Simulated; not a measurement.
# Co2Sb2S2, r2SCAN +U with spin-orbit coupling: a self-consistent calculation at fixed positions

Program: an electronic-structure code (development build), plane waves with its own PAW datasets. The cell is strained, with displaced atoms. It was generated, and needn't be a real material.

## Input

Lengths are in Å, energies in eV and positions fractional. Keys for the starting density, mixing and convergence are left out.

```yaml
crystal:
  lattice:
    - [5.036664, -0.018663, 0.026585]
    - [-0.022412, 5.92974, -0.009011]
    - [0.019684, -0.005556, 3.670723]
  atoms:
    - { symbol: Co, position: [0.268735, 0.973455, 0.990723], spin: 3, spin_axis: [0.00536, -0.00151, 0.99998] }
    - { symbol: Co, position: [0.704297, 0.519523, 0.486577], spin: 3, spin_axis: [0.00536, -0.00151, 0.99998] }
    - { symbol: Sb, position: [0.052884, 0.373812, 0.072752] }
    - { symbol: Sb, position: [0.981094, 0.860839, 0.54303] }
    - { symbol: S, position: [0.497989, 0.698656, 0.044272] }
    - { symbol: S, position: [0.554474, 0.146318, 0.446687] }
kpoints:
  mp_grid: { grid: [4, 3, 5], shift: [0.0, 0.5, 0.5] }
magnetization:
  noncollinear: true
  spin_orbit: true
scf:
  occupations: { method: cold, width: 0.0746 }
hamiltonian:
  pseudopotentials: { kind: paw_fr }
  xc: r2scan
  hubbard:
    projectors: all-electron-ortho-atomic
    sites: [{ species: Co, l: d, u_eff: 3.13 }]
basis:
  ecutwfc: 500
```

## Result

- Free energy: -25044.6839 eV per cell, -4174.1140 eV per atom (its zero depends on the PAW datasets)
- Energy extrapolated to zero smearing: -25044.6837 eV per cell
- Valence electrons: 76
- k-points at the start of the run: 60
- Spin: spinor wavefunctions
- Total spin moment of the cell: about (0.0, 0.0, 2.7) μB

Electrons near each atom are the smooth valence density's integral over a sphere (radii in Å: Co 1.39, Sb 1.40, S 1.32). The spheres may overlap, only waves up to 11 Å⁻¹ are summed, and the values aren't ionic charges. The spin moments are the program's own, under a smooth weight round each atom that overlaps its neighbours', so an atom can show some of a neighbour's spin and they needn't add up to the total.

| Atom | Electrons | Spin moment (x, y, z), μB |
|---|---|---|
| Co 1 | 17.27 | 0.01, 0.00, 1.16 |
| Co 2 | 16.83 | 0.01, 0.00, 1.81 |
| Sb 3 | 13.05 | 0.00, 0.00, -0.08 |
| Sb 4 | 13.24 | 0.00, 0.00, -0.11 |
| S 5 | 5.63 | 0.00, 0.00, 0.08 |
| S 6 | 5.32 | 0.00, 0.00, 0.01 |

Eigenvalues of the Hubbard occupation matrices (spin and orbital together):

- Co 1 3d: 0.21 0.34 0.82 0.90 0.91 0.93 0.94 0.96 0.96 0.96
- Co 2 3d: 0.08 0.21 0.67 0.91 0.95 0.95 0.96 0.98 0.98 0.99

Long-wave Fourier components of the smooth valence density, as the integral over the cell of the density times exp(-iG·r), in electrons:

| h k l | d, Å | Re | Im |
|---|---|---|---|
| 0 1 0 | 5.930 | 0.62 | 5.95 |
| 1 0 0 | 5.036 | 8.60 | -1.63 |
| 1 -1 0 | 3.853 | 2.84 | -22.6 |
| 1 1 0 | 3.825 | -0.59 | -23.6 |
| 0 0 1 | 3.671 | -0.44 | -4.22 |
| 0 1 -1 | 3.125 | 16.3 | -13.3 |
| 0 1 1 | 3.117 | 6.88 | -1.47 |
| 1 0 1 | 2.981 | 1.44 | -28.6 |
| 0 2 0 | 2.965 | 19.6 | 14.4 |
| 1 0 -1 | 2.951 | 0.37 | -29.1 |
| 1 -1 1 | 2.671 | -9.84 | 17.0 |
| 1 1 1 | 2.656 | -14.0 | -9.24 |
| 1 -1 -1 | 2.644 | -18.8 | 11.1 |
| 1 1 -1 | 2.640 | -6.93 | -17.5 |

This state isn't known to be the ground state.
